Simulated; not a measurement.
# BiRb, PBE: a self-consistent calculation at fixed positions

Program: an electronic-structure code (development build), plane waves with its own PAW datasets. The cell is a known structure type with other elements put in, then strained and with its atoms displaced. It was generated, and needn't be a real material.

## Input

Lengths are in Å, energies in eV and positions fractional. Keys for the starting density, mixing and convergence are left out.

```yaml
crystal:
  lattice:
    - [-0.159936, 3.088207, 3.000695]
    - [3.114301, -0.16817, 3.00893]
    - [3.111272, 3.093413, -0.165141]
  atoms:
    - { symbol: Bi, position: [0.990501, 0.9683, 0.038887] }
    - { symbol: Rb, position: [0.472335, 0.457094, 0.50793] }
kpoints:
  mp_grid: { grid: [5, 5, 5], shift: [0.0, 0.5, 0.5] }
magnetization:
  spin_polarized: false
scf:
  occupations: { method: fermi_dirac }
  lower_state_search: "off"
hamiltonian:
  pseudopotentials: { kind: paw }
  xc: pbe
basis:
  ecutwfc: 420
```

## Result

- Free energy: -15661.6840 eV per cell, -7830.8420 eV per atom (its zero depends on the PAW datasets)
- Energy extrapolated to zero smearing: -15661.6272 eV per cell
- Valence electrons: 24
- k-points at the start of the run: 63
- Spin: not polarised

Electrons near each atom are the smooth valence density's integral over a sphere (radii in Å: Bi 1.40, Rb 1.40). The spheres may overlap, only waves up to 11 Å⁻¹ are summed, and the values aren't ionic charges.

| Atom | Electrons |
|---|---|
| Bi 1 | 12.92 |
| Rb 2 | 7.66 |

Long-wave Fourier components of the smooth valence density, as its integral over the cell times exp(-iG·r), in electrons:

| h k l | d, Å | Re | Im |
|---|---|---|---|
| 0 0 1 | 3.703 | 4.11 | -2.06 |
| 0 1 0 | 3.702 | 4.39 | 0.51 |
| 1 0 0 | 3.688 | 4.42 | -0.33 |
| 1 1 1 | 3.448 | 4.54 | -1.74 |
| 0 1 1 | 3.186 | 12.7 | 0.58 |
| 1 0 1 | 3.168 | 12.6 | -1.00 |
| 1 1 0 | 3.081 | 11.7 | 3.91 |
| 1 -1 0 | 2.309 | 8.16 | -1.03 |
| 1 0 -1 | 2.275 | 7.71 | 2.20 |
| 0 1 -1 | 2.275 | 7.36 | 3.15 |
| 1 1 2 | 2.189 | 7.23 | -0.37 |
| 1 2 1 | 2.159 | 6.72 | 2.48 |
| 2 1 1 | 2.148 | 6.87 | 1.58 |
| 1 -1 -1 | 1.962 | 2.39 | 0.52 |

This state isn't known to be the ground state.
